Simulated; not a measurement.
# MgN2BePd, r2SCAN +U with spin-orbit coupling: a self-consistent calculation at fixed positions

Program: an electronic-structure code (development build), plane waves with its own PAW datasets. The cell is a crystal's, with a point defect. It was generated, and needn't be a real material.

## Input

Lengths are in Å, energies in eV and positions fractional. Keys for the starting density, mixing and convergence are left out.

```yaml
crystal:
  lattice:
    - [1.52804, 2.690663, 0.00446]
    - [-1.571671, 2.715853, 0.033992]
    - [-0.050845, 0.038221, 5.439036]
  atoms:
    - { symbol: Mg, position: [0.984252, 0.985725, 0.972957] }
    - { symbol: "N", position: [0.413706, 0.306117, 0.243571] }
    - { symbol: "N", position: [0.656287, 0.649924, 0.696576] }
    - { symbol: Be, position: [0.323893, 0.371246, 0.581018] }
    - { symbol: Pd, position: [0.701498, 0.661516, 0.356245], spin: 1, spin_axis: [-0.00935, 0.00703, 0.99993] }
kpoints:
  mp_grid: { grid: [7, 7, 4], shift: [0.0, 0.5, 0.5] }
magnetization:
  noncollinear: true
  spin_orbit: true
scf:
  occupations: { method: cold, width: 0.0256 }
hamiltonian:
  pseudopotentials: { kind: paw_fr }
  xc: r2scan
  hubbard:
    projectors: all-electron-ortho-atomic
    sites: [{ species: Pd, l: d, u_eff: 0.94 }]
basis:
  ecutwfc: 500
```

## Result

- Free energy: -9764.4354 eV per cell, -1952.8871 eV per atom (its zero depends on the PAW datasets)
- Energy extrapolated to zero smearing: -9764.4354 eV per cell
- Valence electrons: 40
- k-points at the start of the run: 196
- Spin: spinor wavefunctions, with every site's spin moment under 0.01 μB

Electrons near each atom are the smooth valence density's integral over a sphere (radii in Å: Mg 1.40, N 1.02, Be 1.31, Pd 1.40). The spheres may overlap, only waves up to 11 Å⁻¹ are summed, and the values aren't ionic charges.

| Atom | Electrons |
|---|---|
| Mg 1 | 9.31 |
| N 2 | 5.32 |
| N 3 | 5.11 |
| Be 4 | 3.39 |
| Pd 5 | 19.02 |

Eigenvalues of the Hubbard occupation matrices (spin and orbital together):

- Pd 5 4d: 0.81 0.81 0.83 0.83 0.90 0.90 0.96 0.96 0.97 0.97

Long-wave Fourier components of the smooth valence density, as its integral over the cell times exp(-iG·r), in electrons:

| h k l | d, Å | Re | Im |
|---|---|---|---|
| 0 0 1 | 5.438 | -3.49 | -10.2 |
| 0 0 2 | 2.719 | -1.55 | 10.0 |
| 0 1 0 | 2.707 | -2.19 | 9.01 |
| 1 1 0 | 2.703 | -2.13 | -6.30 |
| 1 0 0 | 2.670 | -1.04 | 11.4 |
| 0 1 1 | 2.446 | 11.8 | -0.81 |
| 1 1 1 | 2.434 | 9.69 | 12.0 |
| 1 1 -1 | 2.407 | 11.1 | 0.88 |
| 1 0 -1 | 2.406 | 4.98 | -9.63 |
| 0 1 -1 | 2.401 | 8.41 | -9.39 |
| 1 0 1 | 2.388 | 11.9 | -1.32 |
| 0 1 2 | 1.941 | 2.45 | -1.31 |
| 1 1 2 | 1.930 | 11.1 | -0.35 |
| 1 0 -2 | 1.914 | 13.9 | -2.01 |

This state isn't known to be the ground state.
